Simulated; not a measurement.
# Nd2Cl2N2, a composed functional: a self-consistent calculation at fixed positions

Program: an electronic-structure code (development build), plane waves with its own PAW datasets. The cell is disordered. It was generated, and needn't be a real material.

## Input

Lengths are in Å, energies in eV and positions fractional. Keys for the starting density, mixing and convergence are left out.

```yaml
crystal:
  lattice:
    - [4.525415, -0.796703, 0.001867]
    - [0.289488, 4.559893, 0.680462]
    - [-0.459848, 0.239599, 6.166975]
  atoms:
    - { symbol: Nd, position: [0.667123, 0.680078, 0.830232] }
    - { symbol: Nd, position: [0.165655, 0.134349, 0.140439] }
    - { symbol: Cl, position: [0.305248, 0.184719, 0.64074] }
    - { symbol: Cl, position: [0.739607, 0.193003, 0.46443] }
    - { symbol: "N", position: [0.640975, 0.801603, 0.251711] }
    - { symbol: "N", position: [0.961163, 0.666586, 0.457387] }
kpoints:
  mp_grid: { grid: [4, 4, 3], shift: [0.0, 0.0, 0.0] }
magnetization:
  spin_polarized: false
scf:
  occupations: { method: fermi_dirac, width: 0.0455 }
  lower_state_search: "off"
hamiltonian:
  pseudopotentials: { kind: paw }
  xc: { exchange: { pbe: 0.56, b88: 0.44 }, correlation: lyp }
basis:
  ecutwfc: 420
```

## Result

- Free energy: -17601.4546 eV per cell, -2933.5758 eV per atom (its zero depends on the PAW datasets)
- Energy extrapolated to zero smearing: -17601.3335 eV per cell
- Valence electrons: 52
- k-points at the start of the run: 26
- Spin: not polarised

Electrons near each atom are the smooth valence density's integral over a sphere (radii in Å: Nd 1.40, Cl 1.28, N 1.02). The spheres may overlap, only waves up to 11 Å⁻¹ are summed, and the values aren't ionic charges.

| Atom | Electrons |
|---|---|
| Nd 1 | 11.47 |
| Nd 2 | 11.46 |
| Cl 3 | 6.29 |
| Cl 4 | 6.28 |
| N 5 | 4.44 |
| N 6 | 4.38 |

Long-wave Fourier components of the smooth valence density, as its integral over the cell times exp(-iG·r), in electrons:

| h k l | d, Å | Re | Im |
|---|---|---|---|
| 0 0 1 | 6.076 | -1.52 | -1.46 |
| 1 0 0 | 4.559 | -0.60 | 4.63 |
| 0 1 0 | 4.522 | 5.42 | -0.26 |
| 0 1 1 | 3.972 | -3.69 | -3.98 |
| 1 0 -1 | 3.759 | 2.49 | 2.79 |
| 1 0 1 | 3.544 | -5.67 | -9.54 |
| 1 -1 0 | 3.378 | 14.9 | -2.78 |
| 0 1 -1 | 3.360 | 4.78 | 9.06 |
| 1 -1 -1 | 3.200 | 7.71 | 1.02 |
| 1 1 0 | 3.066 | -11.8 | -9.39 |
| 0 0 2 | 3.038 | -2.86 | -1.18 |
| 1 1 1 | 2.825 | -1.86 | -10.8 |
| 1 -1 1 | 2.755 | 11.4 | 4.62 |
| 0 1 2 | 2.752 | -12.7 | -12.1 |

This state isn't known to be the ground state.
